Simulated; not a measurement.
# K2Ga2As2, r2SCAN with spin-orbit coupling: a self-consistent calculation at fixed positions

Program: an electronic-structure code (development build), plane waves with its own PAW datasets. The cell is a known structure type with other elements put in, at an estimated volume. It was generated, and needn't be a real material.

## Input

Lengths are in Å, energies in eV and positions fractional. Keys for the starting density, mixing and convergence are left out.

```yaml
crystal:
  lattice:
    - [4.014935, 0.0, 0.0]
    - [-2.007467, 3.477039, 0.0]
    - [0.0, 0.0, 12.54398]
  atoms:
    - { symbol: K, position: [0.3333, 0.6667, 0.0] }
    - { symbol: K, position: [0.6666, 0.3333, 0.5] }
    - { symbol: Ga, position: [0.0, 0.0, 0.2823] }
    - { symbol: Ga, position: [0.0, 0.0, 0.7823] }
    - { symbol: As, position: [0.3333, 0.6667, 0.6795] }
    - { symbol: As, position: [0.6666, 0.3333, 0.1795] }
kpoints:
  mp_grid: { grid: [5, 5, 2], shift: [0.0, 0.0, 0.0] }
magnetization:
  noncollinear: true
  spin_orbit: true
scf:
  occupations: { method: fermi_dirac }
hamiltonian:
  pseudopotentials: { kind: paw_fr }
  xc: r2scan
basis:
  ecutwfc: 500
```

## Result

- Free energy: -20384.0778 eV per cell, -3397.3463 eV per atom (its zero depends on the PAW datasets)
- Energy extrapolated to zero smearing: -20383.9969 eV per cell
- Valence electrons: 74
- k-points at the start of the run: 18
- Spin: spinor wavefunctions, with every site's spin moment under 0.01 μB

Electrons near each atom are the smooth valence density's integral over a sphere (radii in Å: K 1.40, Ga 1.40, As 1.40). The spheres may overlap, only waves up to 11 Å⁻¹ are summed, and the values aren't ionic charges.

| Atom | Electrons |
|---|---|
| K 1 | 7.87 |
| K 2 | 7.87 |
| Ga 3 | 11.80 |
| Ga 4 | 11.80 |
| As 5 | 13.99 |
| As 6 | 13.99 |

Long-wave Fourier components of the smooth valence density, as its integral over the cell times exp(-iG·r), in electrons:

| h k l | d, Å | Re | Im |
|---|---|---|---|
| 0 0 2 | 6.272 | -23.8 | -11.8 |
| 0 1 0 | 3.477 | 2.86 | 0.00 |
| 1 -1 0 | 3.477 | 2.86 | -0.01 |
| 1 0 0 | 3.477 | 2.86 | -0.01 |
| 0 1 1 | 3.351 | -16.9 | 1.58 |
| 0 1 -1 | 3.351 | 16.9 | 1.58 |
| 1 -1 1 | 3.351 | -16.9 | 1.57 |
| 1 -1 -1 | 3.351 | 16.9 | 1.58 |
| 1 0 1 | 3.351 | 16.9 | -1.57 |
| 1 0 -1 | 3.351 | -16.9 | -1.58 |
| 0 0 4 | 3.136 | 18.8 | 6.70 |
| 0 1 2 | 3.041 | -15.4 | 15.2 |
| 0 1 -2 | 3.041 | -15.4 | -15.2 |
| 1 0 2 | 3.041 | -15.4 | 15.2 |

A later search on this cell and these settings reached a state 2.5 meV per atom lower, so the state above isn't the ground state.
